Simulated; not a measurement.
# Si4Fe2Tm4, r2SCAN: a self-consistent calculation at fixed positions

Program: an electronic-structure code (development build), plane waves with its own PAW datasets. The cell is a known structure type with other elements put in, then strained and with its atoms displaced. It was generated, and needn't be a real material.

## Input

Lengths are in Å, energies in eV and positions fractional. Keys for the starting density, mixing and convergence are left out.

```yaml
crystal:
  lattice:
    - [-0.061404, 4.09826, -0.026565]
    - [5.296835, -2.127264, 0.020265]
    - [-0.492964, 2.111949, -8.025994]
  atoms:
    - { symbol: Si, position: [0.476443, 0.320776, 0.584288] }
    - { symbol: Si, position: [0.665344, 0.70151, 0.453134] }
    - { symbol: Fe, position: [0.218105, 0.895548, 0.383625] }
    - { symbol: Fe, position: [0.665876, 0.059857, 0.604041] }
    - { symbol: Tm, position: [0.068191, 0.654284, 0.672691] }
    - { symbol: Tm, position: [0.011903, 0.375659, 0.328607] }
    - { symbol: Tm, position: [0.247556, 0.238281, 0.885897] }
    - { symbol: Tm, position: [0.774345, 0.734326, 0.133341] }
    - { symbol: Si, position: [0.651069, 0.89644, 0.876754] }
    - { symbol: Si, position: [0.433841, 0.193083, 0.128445] }
kpoints:
  mp_grid: { grid: [5, 4, 3], shift: [0.5, 0.5, 0.0] }
magnetization:
  spin_polarized: false
scf:
  occupations: { method: fermi_dirac }
  lower_state_search: standard
hamiltonian:
  pseudopotentials: { kind: paw }
  xc: r2scan
basis:
  ecutwfc: 500
```

## Result

- Free energy: -63214.1122 eV per cell, -6321.4112 eV per atom (its zero depends on the PAW datasets)
- Energy extrapolated to zero smearing: -63213.4884 eV per cell
- Valence electrons: 140
- k-points at the start of the run: 30
- Spin: not polarised

Electrons near each atom are the smooth valence density's integral over a sphere (radii in Å: Si 1.40, Fe 1.40, Tm 1.40). The spheres may overlap, only waves up to 11 Å⁻¹ are summed, and the values aren't ionic charges.

| Atom | Electrons |
|---|---|
| Si 1 | 4.32 |
| Si 2 | 4.30 |
| Fe 3 | 15.98 |
| Fe 4 | 16.28 |
| Tm 5 | 21.23 |
| Tm 6 | 21.25 |
| Tm 7 | 21.26 |
| Tm 8 | 21.04 |
| Si 9 | 3.55 |
| Si 10 | 3.62 |

Long-wave Fourier components of the smooth valence density, as its integral over the cell times exp(-iG·r), in electrons:

| h k l | d, Å | Re | Im |
|---|---|---|---|
| 0 0 1 | 8.012 | -14.5 | -2.02 |
| 0 1 0 | 5.255 | -0.10 | 5.02 |
| 0 1 -1 | 4.517 | -12.1 | -11.4 |
| 0 1 1 | 4.281 | 5.05 | -0.02 |
| 0 0 2 | 4.006 | -12.2 | -0.22 |
| 1 -1 1 | 3.777 | 50.3 | -9.28 |
| 1 -1 0 | 3.719 | -4.69 | -5.96 |
| 1 0 0 | 3.686 | 27.2 | -8.33 |
| 1 0 1 | 3.672 | 3.60 | -6.81 |
| 0 1 -2 | 3.280 | -22.6 | -5.40 |
| 1 -1 2 | 3.178 | 6.35 | 5.79 |
| 0 1 2 | 3.099 | 52.3 | -4.65 |
| 1 0 -1 | 3.098 | -22.0 | 10.4 |
| 1 -1 -1 | 3.076 | 40.5 | 3.65 |

This state isn't known to be the ground state.
